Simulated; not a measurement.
# IrCd2Na3O6, RPBE: a self-consistent calculation at fixed positions

Program: an electronic-structure code (development build), plane waves with its own PAW datasets. The cell is strained, with displaced atoms. It was generated, and needn't be a real material.

## Input

Lengths are in Å, energies in eV and positions fractional. Keys for the starting density, mixing and convergence are left out.

```yaml
crystal:
  lattice:
    - [2.752359, 4.880792, 0.088618]
    - [2.679707, -4.838737, 0.07596]
    - [1.706522, 0.007496, -5.210643]
  atoms:
    - { symbol: Ir, position: [0.987671, 0.975072, 0.018466] }
    - { symbol: Cd, position: [0.677877, 0.3443, 0.988298] }
    - { symbol: Cd, position: [0.322221, 0.641536, 0.031772] }
    - { symbol: Na, position: [0.45007, 0.434705, 0.523345] }
    - { symbol: Na, position: [0.8333, 0.153072, 0.529845] }
    - { symbol: Na, position: [0.162668, 0.826199, 0.47902] }
    - { symbol: O, position: [0.617032, 0.903253, 0.212462] }
    - { symbol: O, position: [0.090818, 0.388954, 0.769658] }
    - { symbol: O, position: [0.343262, 0.057309, 0.793265] }
    - { symbol: O, position: [0.936988, 0.623614, 0.195719] }
    - { symbol: O, position: [0.776077, 0.790436, 0.809368] }
    - { symbol: O, position: [0.271256, 0.234844, 0.211945] }
kpoints:
  mp_grid: { grid: [4, 4, 4], shift: [0.5, 0.5, 0.5] }
magnetization:
  spin_polarized: false
scf:
  occupations: { method: fermi_dirac, width: 0.0125 }
  lower_state_search: "off"
hamiltonian:
  pseudopotentials: { kind: paw }
  xc: rpbe
basis:
  ecutwfc: 420
```

## Result

- Free energy: -36352.7824 eV per cell, -3029.3985 eV per atom (its zero depends on the PAW datasets)
- Energy extrapolated to zero smearing: -36352.7791 eV per cell
- Valence electrons: 120
- k-points at the start of the run: 32
- Spin: not polarised

Electrons near each atom are the smooth valence density's integral over a sphere (radii in Å: Ir 1.40, Cd 1.40, Na 1.40, O 0.95). The spheres may overlap, only waves up to 11 Å⁻¹ are summed, and the values aren't ionic charges.

| Atom | Electrons |
|---|---|
| Ir 1 | 16.82 |
| Cd 2 | 19.01 |
| Cd 3 | 19.11 |
| Na 4 | 8.66 |
| Na 5 | 8.54 |
| Na 6 | 8.55 |
| O 7 | 5.71 |
| O 8 | 5.66 |
| O 9 | 5.70 |
| O 10 | 5.79 |
| O 11 | 5.83 |
| O 12 | 5.72 |

Long-wave Fourier components of the smooth valence density, as its integral over the cell times exp(-iG·r), in electrons:

| h k l | d, Å | Re | Im |
|---|---|---|---|
| 0 0 1 | 5.260 | 33.1 | -2.11 |
| 1 -1 0 | 4.859 | 2.81 | -1.24 |
| 1 0 0 | 4.623 | 1.78 | -3.12 |
| 0 1 0 | 4.565 | -2.49 | -0.11 |
| 1 0 1 | 4.003 | -4.39 | 4.96 |
| 0 1 1 | 3.970 | 1.49 | 4.82 |
| 1 -1 -1 | 3.573 | -1.84 | -1.88 |
| 1 -1 1 | 3.566 | -0.97 | -0.78 |
| 1 0 -1 | 3.109 | 0.66 | 2.77 |
| 0 1 -1 | 3.089 | -13.0 | 4.12 |
| 2 -1 0 | 2.770 | 10.2 | -2.56 |
| 1 -2 0 | 2.733 | 16.9 | 0.14 |
| 1 1 1 | 2.652 | 12.9 | -2.19 |
| 0 0 2 | 2.630 | 28.5 | -7.81 |

This state isn't known to be the ground state.
